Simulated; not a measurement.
# Ni2Nd4O8, a composed functional: a self-consistent calculation at fixed positions

Program: an electronic-structure code (development build), plane waves with its own PAW datasets. The cell is a slab in vacuum. It was generated, and needn't be a real material.

## Input

Lengths are in Å, energies in eV and positions fractional. Keys for the starting density, mixing and convergence are left out.

```yaml
crystal:
  lattice:
    - [5.32549, 0.0, 0.0]
    - [-0.375768, 6.833709, 0.0]
    - [0.0, 0.0, 12.907294]
  atoms:
    - { symbol: Ni, position: [0.991705, 0.981126, 0.017429] }
    - { symbol: Ni, position: [0.488018, 0.806085, 0.218324] }
    - { symbol: Nd, position: [0.008263, 0.568891, 0.157426] }
    - { symbol: Nd, position: [0.491709, 0.39284, 0.368555] }
    - { symbol: Nd, position: [0.964966, 0.971742, 0.262759] }
    - { symbol: Nd, position: [0.485466, 0.225315, 0.083832] }
    - { symbol: O, position: [0.715535, 0.669044, 0.327685] }
    - { symbol: O, position: [0.264016, 0.727768, 0.328338] }
    - { symbol: O, position: [0.249501, 0.920381, 0.135547] }
    - { symbol: O, position: [0.776406, 0.88643, 0.126855] }
    - { symbol: O, position: [0.950503, 0.259479, 0.095204] }
    - { symbol: O, position: [0.53546, 0.084074, 0.287655] }
    - { symbol: O, position: [0.05157, 0.3279, 0.339973] }
    - { symbol: O, position: [0.457192, 0.513681, 0.150431] }
kpoints:
  mp_grid: { grid: [4, 3, 1], shift: [0.0, 0.5, 0.0] }
magnetization:
  spin_polarized: false
scf:
  occupations: { method: fermi_dirac }
  lower_state_search: "off"
hamiltonian:
  pseudopotentials: { kind: paw }
  xc: { exchange: { rpbe: 0.57, pbe: 0.43 }, correlation: pbe }
basis:
  ecutwfc: 420
```

## Result

- Free energy: -45580.4457 eV per cell, -3255.7461 eV per atom (its zero depends on the PAW datasets)
- Energy extrapolated to zero smearing: -45579.2988 eV per cell
- Valence electrons: 140
- k-points at the start of the run: 7
- Spin: not polarised

Electrons near each atom are the smooth valence density's integral over a sphere (radii in Å: Ni 1.38, Nd 1.40, O 0.95). The spheres may overlap, only waves up to 11 Å⁻¹ are summed, and the values aren't ionic charges.

| Atom | Electrons |
|---|---|
| Ni 1 | 17.48 |
| Ni 2 | 18.20 |
| Nd 3 | 11.49 |
| Nd 4 | 11.47 |
| Nd 5 | 11.68 |
| Nd 6 | 11.55 |
| O 7 | 5.56 |
| O 8 | 5.52 |
| O 9 | 5.68 |
| O 10 | 5.72 |
| O 11 | 5.59 |
| O 12 | 5.56 |
| O 13 | 5.49 |
| O 14 | 5.62 |

Long-wave Fourier components of the smooth valence density, as its integral over the cell times exp(-iG·r), in electrons:

| h k l | d, Å | Re | Im |
|---|---|---|---|
| 0 0 1 | 12.907 | 36.0 | -98.4 |
| 0 1 0 | 6.834 | 18.3 | 10.2 |
| 0 0 2 | 6.454 | -24.9 | -22.0 |
| 0 1 1 | 6.040 | 37.9 | -4.78 |
| 0 1 -1 | 6.040 | 8.32 | 6.56 |
| 1 0 0 | 5.317 | -0.70 | -0.69 |
| 1 0 1 | 4.917 | 15.5 | 12.1 |
| 1 0 -1 | 4.917 | 17.7 | -9.78 |
| 0 1 2 | 4.692 | 11.4 | -34.1 |
| 0 1 -2 | 4.692 | -0.37 | -11.7 |
| 1 -1 0 | 4.313 | 15.0 | 4.41 |
| 0 0 3 | 4.302 | 11.3 | -9.04 |
| 1 0 2 | 4.104 | 19.9 | -4.16 |
| 1 0 -2 | 4.104 | 19.8 | 6.17 |

This state isn't known to be the ground state.
